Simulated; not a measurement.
# Sr2ZnN2, revPBE: a self-consistent calculation at fixed positions

Program: an electronic-structure code (development build), plane waves with its own PAW datasets. The cell is strained, with displaced atoms. It was generated, and needn't be a real material.

## Input

Lengths are in Å, energies in eV and positions fractional. Keys for the starting density, mixing and convergence are left out.

```yaml
crystal:
  lattice:
    - [0.001575, 3.862529, 0.008177]
    - [3.887274, 0.001575, 0.008648]
    - [1.929923, 1.91834, -6.46163]
  atoms:
    - { symbol: Sr, position: [0.37374, 0.323772, 0.312113] }
    - { symbol: Sr, position: [0.663384, 0.649598, 0.681176] }
    - { symbol: Zn, position: [0.992147, 0.977786, 0.004772] }
    - { symbol: "N", position: [0.13438, 0.148964, 0.70841] }
    - { symbol: "N", position: [0.858481, 0.848456, 0.288376] }
kpoints:
  mp_grid: { grid: [5, 5, 3], shift: [0.5, 0.5, 0.5] }
magnetization:
  spin_polarized: false
scf:
  occupations: { method: gaussian, width: 0.0149 }
  lower_state_search: "off"
hamiltonian:
  pseudopotentials: { kind: paw }
  xc: revpbe
basis:
  ecutwfc: 420
```

## Result

- Free energy: -11193.8239 eV per cell, -2238.7648 eV per atom (its zero depends on the PAW datasets)
- Energy extrapolated to zero smearing: -11193.8239 eV per cell
- Valence electrons: 42
- k-points at the start of the run: 38
- Spin: not polarised

Electrons near each atom are the smooth valence density's integral over a sphere (radii in Å: Sr 1.40, Zn 1.40, N 1.02). The spheres may overlap, only waves up to 11 Å⁻¹ are summed, and the values aren't ionic charges.

| Atom | Electrons |
|---|---|
| Sr 1 | 8.10 |
| Sr 2 | 8.10 |
| Zn 3 | 11.86 |
| N 4 | 4.71 |
| N 5 | 4.77 |

Long-wave Fourier components of the smooth valence density, as the integral over the cell of the density times exp(-iG·r), in electrons:

| h k l | d, Å | Re | Im |
|---|---|---|---|
| 0 0 1 | 6.470 | 1.94 | -0.47 |
| 0 1 0 | 3.728 | 8.07 | 0.84 |
| 0 1 1 | 3.718 | 7.91 | 0.42 |
| 1 0 0 | 3.705 | 7.58 | 1.41 |
| 1 0 1 | 3.697 | 8.55 | 0.86 |
| 0 0 2 | 3.235 | -5.08 | -0.95 |
| 0 1 -1 | 2.894 | 10.6 | 1.96 |
| 1 0 -1 | 2.884 | 10.7 | -0.60 |
| 0 1 2 | 2.881 | 10.7 | 1.57 |
| 1 0 2 | 2.871 | 10.7 | -1.01 |
| 1 1 1 | 2.741 | 22.5 | 1.43 |
| 1 -1 0 | 2.739 | 22.3 | -2.24 |
| 1 1 0 | 2.529 | 3.33 | 1.47 |
| 1 -1 1 | 2.522 | 1.91 | -0.31 |

This state isn't known to be the ground state.
